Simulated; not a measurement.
# In4Ni2S8, a composed functional: a self-consistent calculation at fixed positions

Program: an electronic-structure code (development build), plane waves with its own PAW datasets. The cell matches entry 1538642 of the Crystallography Open Database, at 0.984 times its volume per atom.

## Input

Lengths are in Å, energies in eV and positions fractional. Keys for the starting density, mixing and convergence are left out.

```yaml
crystal:
  lattice:
    - [0.0, 5.23101939, 5.23101939]
    - [5.23101939, 0.0, 5.23101939]
    - [5.23101939, 5.23101939, 0.0]
  atoms:
    - { symbol: In, position: [0.625, 0.625, 0.625] }
    - { symbol: In, position: [0.125, 0.625, 0.625] }
    - { symbol: In, position: [0.625, 0.625, 0.125] }
    - { symbol: In, position: [0.625, 0.125, 0.625] }
    - { symbol: Ni, position: [0.0, 0.0, 0.0] }
    - { symbol: Ni, position: [0.25, 0.25, 0.25] }
    - { symbol: S, position: [0.384, 0.384, 0.384] }
    - { symbol: S, position: [0.402, 0.866, 0.866] }
    - { symbol: S, position: [0.384, 0.384, 0.848] }
    - { symbol: S, position: [0.866, 0.402, 0.866] }
    - { symbol: S, position: [0.848, 0.384, 0.384] }
    - { symbol: S, position: [0.866, 0.866, 0.866] }
    - { symbol: S, position: [0.384, 0.848, 0.384] }
    - { symbol: S, position: [0.866, 0.866, 0.402] }
kpoints:
  mp_grid: { grid: [3, 3, 3], shift: [0.0, 0.0, 0.0] }
magnetization:
  spin_polarized: false
scf:
  occupations: { method: fermi_dirac }
  lower_state_search: "off"
hamiltonian:
  pseudopotentials: { kind: paw }
  xc:
    exchange: { pbe: { weight: 1.0, kappa: 1.112, mu: 0.1586 } }
    correlation: pbesol
basis:
  ecutwfc: 420
```

## Result

- Free energy: -41029.3482 eV per cell, -2930.6677 eV per atom (its zero depends on the PAW datasets)
- Energy extrapolated to zero smearing: -41029.1217 eV per cell
- Valence electrons: 136
- k-points at the start of the run: 4
- Spin: not polarised

Electrons near each atom are the smooth valence density's integral over a sphere (radii in Å: In 1.40, Ni 1.38, S 1.32). The spheres may overlap, only waves up to 11 Å⁻¹ are summed, and the values aren't ionic charges.

| Atom | Electrons |
|---|---|
| In 1 | 11.67 |
| In 2 | 11.67 |
| In 3 | 11.67 |
| In 4 | 11.67 |
| Ni 5 | 17.22 |
| Ni 6 | 17.22 |
| S 7 | 5.40 |
| S 8 | 5.40 |
| S 9 | 5.40 |
| S 10 | 5.40 |
| S 11 | 5.40 |
| S 12 | 5.40 |
| S 13 | 5.40 |
| S 14 | 5.40 |

Long-wave Fourier components of the smooth valence density, as its integral over the cell times exp(-iG·r), in electrons:

| h k l | d, Å | Re | Im |
|---|---|---|---|
| 0 0 1 | 6.040 | -1.33 | 1.33 |
| 0 1 0 | 6.040 | -1.33 | 1.33 |
| 1 0 0 | 6.040 | -1.33 | 1.33 |
| 1 1 1 | 6.040 | -1.33 | -1.33 |
| 1 2 1 | 3.699 | 29.8 | 0.00 |
| 2 1 1 | 3.699 | 29.8 | 0.00 |
| 0 1 -1 | 3.699 | 29.8 | 0.00 |
| 1 0 -1 | 3.699 | 29.8 | 0.00 |
| 1 1 2 | 3.699 | 29.8 | 0.00 |
| 1 -1 0 | 3.699 | 29.8 | 0.00 |
| 0 1 2 | 3.154 | 24.5 | 24.5 |
| 0 2 1 | 3.154 | 24.5 | 24.5 |
| 1 0 2 | 3.154 | 24.5 | 24.5 |
| 1 1 -1 | 3.154 | 24.5 | -24.5 |

This state isn't known to be the ground state.
